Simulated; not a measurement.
# IrSb, r2SCAN: a self-consistent calculation at fixed positions

Program: an electronic-structure code (development build), plane waves with its own PAW datasets. The cell is a known structure type with other elements put in, at an estimated volume. It was generated, and needn't be a real material.

## Input

Lengths are in Å, energies in eV and positions fractional. Keys for the starting density, mixing and convergence are left out.

```yaml
crystal:
  lattice:
    - [0.0, 2.8429165, 2.8429165]
    - [2.8429165, 0.0, 2.8429165]
    - [2.8429165, 2.8429165, 0.0]
  atoms:
    - { symbol: Ir, position: [0.0, 0.0, 0.0], spin: 1.0 }
    - { symbol: Sb, position: [0.5, 0.5, 0.5] }
kpoints:
  mp_grid: { grid: [6, 6, 6], shift: [0.0, 0.0, 0.0] }
magnetization:
  spin_polarized: true
scf:
  occupations: { method: fermi_dirac }
hamiltonian:
  pseudopotentials: { kind: paw }
  xc: r2scan
basis:
  ecutwfc: 500
```

## Result

- Free energy: -18447.1436 eV per cell, -9223.5718 eV per atom (its zero depends on the PAW datasets)
- Energy extrapolated to zero smearing: -18447.1240 eV per cell
- Valence electrons: 32
- k-points at the start of the run: 16
- Spin: collinear, with every site's spin moment under 0.01 μB

Electrons near each atom are the smooth valence density's integral over a sphere (radii in Å: Ir 1.40, Sb 1.40). The spheres may overlap, only waves up to 11 Å⁻¹ are summed, and the values aren't ionic charges.

| Atom | Electrons |
|---|---|
| Ir 1 | 15.82 |
| Sb 2 | 13.02 |

Long-wave Fourier components of the smooth valence density, as the integral over the cell of the density times exp(-iG·r), in electrons:

| h k l | d, Å | Re | Im |
|---|---|---|---|
| 0 0 1 | 3.283 | 1.40 | 0.00 |
| 0 1 0 | 3.283 | 1.40 | 0.00 |
| 1 0 0 | 3.283 | 1.40 | 0.00 |
| 1 1 1 | 3.283 | 1.40 | 0.00 |
| 0 1 1 | 2.843 | 17.8 | 0.00 |
| 1 0 1 | 2.843 | 17.8 | 0.00 |
| 1 1 0 | 2.843 | 17.8 | 0.00 |
| 0 1 -1 | 2.010 | 11.7 | 0.00 |
| 1 0 -1 | 2.010 | 11.7 | 0.00 |
| 1 1 2 | 2.010 | 11.7 | 0.00 |
| 1 2 1 | 2.010 | 11.7 | 0.00 |
| 1 -1 0 | 2.010 | 11.7 | 0.00 |
| 2 1 1 | 2.010 | 11.7 | 0.00 |
| 0 1 2 | 1.714 | -0.70 | 0.00 |

This state isn't known to be the ground state.
